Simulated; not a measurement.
# Sr8Bi4, a composed functional: a self-consistent calculation at fixed positions

Program: an electronic-structure code (development build), plane waves with its own PAW datasets. The cell is a slab in vacuum. It was generated, and needn't be a real material.

## Input

Lengths are in Å, energies in eV and positions fractional. Keys for the starting density, mixing and convergence are left out.

```yaml
crystal:
  lattice:
    - [4.878628, 0.0, 0.0]
    - [2.570776, -9.020895, 0.0]
    - [0.0, 0.0, 25.67598253]
  atoms:
    - { symbol: Sr, position: [0.43461, 0.103954, 0.39325673] }
    - { symbol: Sr, position: [0.456534, 0.211576, 0.57748904] }
    - { symbol: Sr, position: [0.939211, 0.143631, 0.4891787] }
    - { symbol: Sr, position: [0.918746, 0.280799, 0.66895133] }
    - { symbol: Sr, position: [0.370768, 0.449138, 0.44620427] }
    - { symbol: Sr, position: [0.186257, 0.610361, 0.63964431] }
    - { symbol: Sr, position: [0.734155, 0.676659, 0.33104868] }
    - { symbol: Sr, position: [0.624189, 0.803597, 0.50292133] }
    - { symbol: Bi, position: [0.110651, 0.792458, 0.42970954] }
    - { symbol: Bi, position: [0.007276, 0.009347, 0.58935582] }
    - { symbol: Bi, position: [0.843584, 0.299372, 0.36890822] }
    - { symbol: Bi, position: [0.724666, 0.447149, 0.55676886] }
kpoints:
  mp_grid: { grid: [4, 2, 1], shift: [0.5, 0.0, 0.0] }
magnetization:
  spin_polarized: false
scf:
  occupations: { method: fermi_dirac }
  lower_state_search: "off"
hamiltonian:
  pseudopotentials: { kind: paw }
  xc: { exchange: { pbe: 0.57, rpw86: 0.43 }, correlation: lda }
efield:
  axis: 3
  dipole_correction: true
basis:
  ecutwfc: 420
```

## Result

- Free energy: -78956.3848 eV per cell, -6579.6987 eV per atom (its zero depends on the PAW datasets)
- Energy extrapolated to zero smearing: -78956.2704 eV per cell
- Valence electrons: 140
- k-points at the start of the run: 4
- Spin: not polarised

Electrons near each atom are the smooth valence density's integral over a sphere (radii in Å: Sr 1.40, Bi 1.40). The spheres may overlap, only waves up to 11 Å⁻¹ are summed, and the values aren't ionic charges.

| Atom | Electrons |
|---|---|
| Sr 1 | 8.13 |
| Sr 2 | 8.29 |
| Sr 3 | 8.25 |
| Sr 4 | 8.06 |
| Sr 5 | 8.12 |
| Sr 6 | 7.97 |
| Sr 7 | 7.94 |
| Sr 8 | 8.09 |
| Bi 9 | 13.12 |
| Bi 10 | 13.18 |
| Bi 11 | 13.10 |
| Bi 12 | 13.15 |

Long-wave Fourier components of the smooth valence density, as its integral over the cell times exp(-iG·r), in electrons:

| h k l | d, Å | Re | Im |
|---|---|---|---|
| 0 0 1 | 25.676 | -111 | -1.85 |
| 0 0 2 | 12.838 | 47.4 | 2.03 |
| 0 1 0 | 9.021 | -3.08 | -16.1 |
| 0 0 3 | 8.559 | 8.24 | 0.18 |
| 0 1 1 | 8.511 | 6.39 | 11.8 |
| 0 1 -1 | 8.511 | -7.78 | 11.6 |
| 0 1 2 | 7.381 | -0.69 | -1.61 |
| 0 1 -2 | 7.381 | 15.2 | -1.14 |
| 0 0 4 | 6.419 | -29.1 | -3.78 |
| 0 1 3 | 6.209 | -2.56 | -8.30 |
| 0 1 -3 | 6.209 | -13.4 | -8.48 |
| 0 1 4 | 5.230 | -6.81 | 12.7 |
| 0 1 -4 | 5.230 | 8.08 | 11.8 |
| 0 0 5 | 5.135 | 21.5 | 6.29 |

This state isn't known to be the ground state.
